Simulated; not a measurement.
# CsZn4As3, PBE: a self-consistent calculation at fixed positions

Program: an electronic-structure code (development build), plane waves with its own PAW datasets. The cell is strained, with displaced atoms. It was generated, and needn't be a real material.

## Input

Lengths are in Å, energies in eV and positions fractional. Keys for the starting density, mixing and convergence are left out.

```yaml
crystal:
  lattice:
    - [4.220786, -0.059223, -0.079754]
    - [-0.059223, 4.158727, -0.015019]
    - [-0.201746, -0.037993, 10.698315]
  atoms:
    - { symbol: Cs, position: [0.020308, 0.006391, 0.503471] }
    - { symbol: Zn, position: [0.996205, 0.538763, 0.163572] }
    - { symbol: Zn, position: [0.493786, 0.983212, 0.153669] }
    - { symbol: Zn, position: [0.977706, 0.466263, 0.835053] }
    - { symbol: Zn, position: [0.492672, 0.992864, 0.862451] }
    - { symbol: As, position: [0.423788, 0.511222, 0.280131] }
    - { symbol: As, position: [0.547893, 0.526877, 0.72822] }
    - { symbol: As, position: [0.046393, 0.964497, 0.004304] }
kpoints:
  mp_grid: { grid: [4, 4, 2], shift: [0.0, 0.5, 0.5] }
magnetization:
  spin_polarized: false
scf:
  occupations: { method: fermi_dirac }
  lower_state_search: "off"
hamiltonian:
  pseudopotentials: { kind: paw }
  xc: pbe
basis:
  ecutwfc: 420
```

## Result

- Free energy: -33516.3259 eV per cell, -4189.5407 eV per atom (its zero depends on the PAW datasets)
- Energy extrapolated to zero smearing: -33516.3234 eV per cell
- Valence electrons: 102
- k-points at the start of the run: 16
- Spin: not polarised

Electrons near each atom are the smooth valence density's integral over a sphere (radii in Å: Cs 1.40, Zn 1.40, As 1.40). The spheres may overlap, only waves up to 11 Å⁻¹ are summed, and the values aren't ionic charges.

| Atom | Electrons |
|---|---|
| Cs 1 | 6.69 |
| Zn 2 | 11.48 |
| Zn 3 | 11.34 |
| Zn 4 | 11.44 |
| Zn 5 | 11.31 |
| As 6 | 14.30 |
| As 7 | 14.32 |
| As 8 | 14.22 |

Long-wave Fourier components of the smooth valence density, as its integral over the cell times exp(-iG·r), in electrons:

| h k l | d, Å | Re | Im |
|---|---|---|---|
| 0 0 1 | 10.692 | 27.7 | -0.75 |
| 0 0 2 | 5.346 | -21.0 | 0.79 |
| 1 0 0 | 4.217 | -6.05 | -5.34 |
| 0 1 0 | 4.157 | -6.95 | 7.11 |
| 1 0 -1 | 3.975 | 18.2 | -1.45 |
| 0 1 -1 | 3.885 | 9.57 | 4.18 |
| 1 0 1 | 3.873 | -1.38 | -2.48 |
| 0 1 1 | 3.864 | 15.8 | 2.52 |
| 0 0 3 | 3.564 | -17.3 | 0.83 |
| 1 0 -2 | 3.374 | 27.5 | -0.45 |
| 0 1 -2 | 3.295 | 33.4 | 0.60 |
| 0 1 2 | 3.269 | 41.7 | -1.99 |
| 1 0 2 | 3.252 | 29.9 | -4.54 |
| 1 -1 0 | 3.004 | -2.86 | -2.37 |

This state isn't known to be the ground state.
